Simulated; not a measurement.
# PrSr3Se4, r2SCAN: a self-consistent calculation at fixed positions

Program: an electronic-structure code (development build), plane waves with its own PAW datasets. The cell is a crystal's, with a point defect. It was generated, and needn't be a real material.

## Input

Lengths are in Å, energies in eV and positions fractional. Keys for the starting density, mixing and convergence are left out.

```yaml
crystal:
  lattice:
    - [8.512223, 0.012861, 0.035661]
    - [0.007623, 5.082864, -0.008234]
    - [0.027768, -0.010816, 6.642328]
  atoms:
    - { symbol: Pr, position: [0.160667, 0.218858, 0.156081] }
    - { symbol: Sr, position: [0.318769, 0.756828, 0.619107] }
    - { symbol: Sr, position: [0.711893, 0.217278, 0.384921] }
    - { symbol: Sr, position: [0.765799, 0.781852, 0.871317] }
    - { symbol: Se, position: [0.002147, 0.14107, 0.526729] }
    - { symbol: Se, position: [0.436219, 0.808683, 0.14014] }
    - { symbol: Se, position: [0.560714, 0.259232, 0.936506] }
    - { symbol: Se, position: [0.990093, 0.790733, 0.352696] }
kpoints:
  mp_grid: { grid: [2, 4, 3], shift: [0.5, 0.0, 0.5] }
magnetization:
  spin_polarized: false
scf:
  occupations: { method: fermi_dirac }
  lower_state_search: standard
hamiltonian:
  pseudopotentials: { kind: paw }
  xc: r2scan
basis:
  ecutwfc: 500
```

## Result

- Free energy: -39532.4183 eV per cell, -4941.5523 eV per atom (its zero depends on the PAW datasets)
- Energy extrapolated to zero smearing: -39532.1637 eV per cell
- Valence electrons: 107
- k-points at the start of the run: 12
- Spin: not polarised

Electrons near each atom are the smooth valence density's integral over a sphere (radii in Å: Pr 1.40, Sr 1.40, Se 1.40). The spheres may overlap, only waves up to 11 Å⁻¹ are summed, and the values aren't ionic charges.

| Atom | Electrons |
|---|---|
| Pr 1 | 10.38 |
| Sr 2 | 7.92 |
| Sr 3 | 8.05 |
| Sr 4 | 7.97 |
| Se 5 | 15.45 |
| Se 6 | 14.95 |
| Se 7 | 14.97 |
| Se 8 | 15.34 |

Long-wave Fourier components of the smooth valence density, as its integral over the cell times exp(-iG·r), in electrons:

| h k l | d, Å | Re | Im |
|---|---|---|---|
| 1 0 0 | 8.512 | 3.32 | 0.10 |
| 0 0 1 | 6.642 | -0.73 | -17.7 |
| 1 0 1 | 5.258 | -43.9 | -7.31 |
| 1 0 -1 | 5.215 | -27.2 | 9.55 |
| 0 1 0 | 5.083 | 21.3 | -0.21 |
| 1 1 0 | 4.370 | 16.3 | -2.67 |
| 1 -1 0 | 4.358 | 0.71 | 0.37 |
| 2 0 0 | 4.256 | 25.2 | -2.68 |
| 0 1 -1 | 4.043 | -14.1 | 4.31 |
| 0 1 1 | 4.030 | 0.01 | -8.02 |
| 1 -1 1 | 3.656 | -2.85 | -5.13 |
| 1 1 1 | 3.653 | -22.4 | 4.80 |
| 1 1 -1 | 3.648 | -13.1 | 1.67 |
| 1 -1 -1 | 3.632 | -4.23 | -9.14 |

This state isn't known to be the ground state.
